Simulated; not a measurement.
# Tm2As2Cd2O2, PBE: a self-consistent calculation at fixed positions

Program: an electronic-structure code (development build), plane waves with its own PAW datasets. The cell is a known structure type with other elements put in, then strained and with its atoms displaced. It was generated, and needn't be a real material.

## Input

Lengths are in Å, energies in eV and positions fractional. Keys for the starting density, mixing and convergence are left out.

```yaml
crystal:
  lattice:
    - [4.190049, 0.072634, -0.055674]
    - [0.072634, 4.050028, 0.02879]
    - [-0.121844, 0.063009, 8.912234]
  atoms:
    - { symbol: Tm, position: [0.265408, 0.282352, 0.150188] }
    - { symbol: Tm, position: [0.716934, 0.779241, 0.844438] }
    - { symbol: As, position: [0.262502, 0.246137, 0.722888] }
    - { symbol: As, position: [0.764936, 0.649129, 0.319487] }
    - { symbol: Cd, position: [0.756123, 0.256066, 0.48464] }
    - { symbol: Cd, position: [0.276927, 0.697437, 0.500861] }
    - { symbol: O, position: [0.770038, 0.319935, 0.986096] }
    - { symbol: O, position: [0.259961, 0.67747, 0.004268] }
kpoints:
  mp_grid: { grid: [4, 5, 2], shift: [0.5, 0.0, 0.5] }
magnetization:
  spin_polarized: false
scf:
  occupations: { method: fermi_dirac }
  lower_state_search: "off"
hamiltonian:
  pseudopotentials: { kind: paw }
  xc: pbe
basis:
  ecutwfc: 420
```

## Result

- Free energy: -53181.4995 eV per cell, -6647.6874 eV per atom (its zero depends on the PAW datasets)
- Energy extrapolated to zero smearing: -53181.0774 eV per cell
- Valence electrons: 128
- k-points at the start of the run: 20
- Spin: not polarised

Electrons near each atom are the smooth valence density's integral over a sphere (radii in Å: Tm 1.40, As 1.40, Cd 1.40, O 0.95). The spheres may overlap, only waves up to 11 Å⁻¹ are summed, and the values aren't ionic charges.

| Atom | Electrons |
|---|---|
| Tm 1 | 20.91 |
| Tm 2 | 20.80 |
| As 3 | 14.00 |
| As 4 | 14.51 |
| Cd 5 | 19.16 |
| Cd 6 | 18.93 |
| O 7 | 5.54 |
| O 8 | 5.59 |

Long-wave Fourier components of the smooth valence density, as its integral over the cell times exp(-iG·r), in electrons:

| h k l | d, Å | Re | Im |
|---|---|---|---|
| 0 0 1 | 8.909 | -9.58 | 0.20 |
| 0 0 2 | 4.455 | 10.8 | 8.47 |
| 1 0 0 | 4.187 | -7.16 | -0.11 |
| 0 1 0 | 4.048 | -17.4 | -3.08 |
| 1 0 -1 | 3.830 | 4.85 | -0.18 |
| 1 0 1 | 3.750 | -6.86 | -7.22 |
| 0 1 1 | 3.706 | -5.90 | 10.2 |
| 0 1 -1 | 3.665 | 13.1 | -13.5 |
| 1 0 -2 | 3.093 | 45.2 | 2.31 |
| 0 1 2 | 3.018 | -40.4 | 3.61 |
| 1 0 2 | 3.010 | -43.7 | 1.60 |
| 0 1 -2 | 2.974 | 29.5 | 2.07 |
| 0 0 3 | 2.970 | -32.9 | -10.5 |
| 1 1 0 | 2.963 | -14.7 | 0.05 |

This state isn't known to be the ground state.
